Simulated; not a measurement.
# K4H4O4, a composed functional: a self-consistent calculation at fixed positions

Program: an electronic-structure code (development build), plane waves with its own PAW datasets. The cell matches entry 1538672 of the Crystallography Open Database, at 1.003 times its volume per atom.

## Input

Lengths are in Å, energies in eV and positions fractional. Keys for the starting density, mixing and convergence are left out.

```yaml
crystal:
  lattice:
    - [5.908805, 0.0, 0.0]
    - [0.0, 3.945877, 0.0]
    - [-2.689262, 0.0, 7.24669]
  atoms:
    - { symbol: K, position: [0.764, 0.257, 0.059] }
    - { symbol: K, position: [0.736, 0.757, 0.441] }
    - { symbol: K, position: [0.236, 0.743, 0.941] }
    - { symbol: K, position: [0.264, 0.243, 0.559] }
    - { symbol: H, position: [0.306, 0.139, 0.237] }
    - { symbol: H, position: [0.194, 0.639, 0.263] }
    - { symbol: H, position: [0.694, 0.861, 0.763] }
    - { symbol: H, position: [0.806, 0.361, 0.737] }
    - { symbol: O, position: [0.445, 0.264, 0.211] }
    - { symbol: O, position: [0.055, 0.764, 0.289] }
    - { symbol: O, position: [0.555, 0.736, 0.789] }
    - { symbol: O, position: [0.945, 0.236, 0.711] }
kpoints:
  mp_grid: { grid: [3, 5, 3], shift: [0.0, 0.5, 0.5] }
magnetization:
  spin_polarized: false
scf:
  occupations: { method: gaussian, width: 0.0241 }
  lower_state_search: "off"
hamiltonian:
  pseudopotentials: { kind: paw }
  xc: { exchange: { pbe: 0.1, rpbe: 0.9 }, correlation: pbesol }
basis:
  ecutwfc: 420
```

## Result

- Free energy: -8530.5819 eV per cell, -710.8818 eV per atom (its zero depends on the PAW datasets)
- Energy extrapolated to zero smearing: -8530.5819 eV per cell
- Valence electrons: 64
- k-points at the start of the run: 15
- Spin: not polarised

Electrons near each atom are the smooth valence density's integral over a sphere (radii in Å: K 1.40, H 0.66, O 0.95). The spheres may overlap, only waves up to 11 Å⁻¹ are summed, and the values aren't ionic charges.

| Atom | Electrons |
|---|---|
| K 1 | 7.89 |
| K 2 | 7.89 |
| K 3 | 7.89 |
| K 4 | 7.89 |
| H 5 | 0.92 |
| H 6 | 0.92 |
| H 7 | 0.92 |
| H 8 | 0.92 |
| O 9 | 5.74 |
| O 10 | 5.74 |
| O 11 | 5.74 |
| O 12 | 5.74 |

Long-wave Fourier components of the smooth valence density, as its integral over the cell times exp(-iG·r), in electrons:

| h k l | d, Å | Re | Im |
|---|---|---|---|
| 1 0 -1 | 5.400 | -2.94 | 0.00 |
| 1 0 1 | 3.808 | -3.35 | 0.00 |
| 0 0 2 | 3.623 | -3.07 | 0.00 |
| 0 1 1 | 3.465 | -1.19 | 0.00 |
| 0 1 -1 | 3.465 | -1.19 | 0.00 |
| 1 1 0 | 3.214 | 0.95 | 0.00 |
| 1 -1 0 | 3.214 | 0.95 | 0.00 |
| 1 1 -1 | 3.186 | 0.78 | 0.00 |
| 1 -1 -1 | 3.186 | -0.78 | 0.00 |
| 2 0 0 | 2.770 | -6.59 | 0.00 |
| 1 1 1 | 2.740 | 31.3 | 0.00 |
| 1 -1 1 | 2.740 | -31.3 | 0.00 |
| 2 0 -2 | 2.700 | -31.3 | 0.00 |
| 1 1 -2 | 2.689 | -0.40 | 0.00 |

This state isn't known to be the ground state.
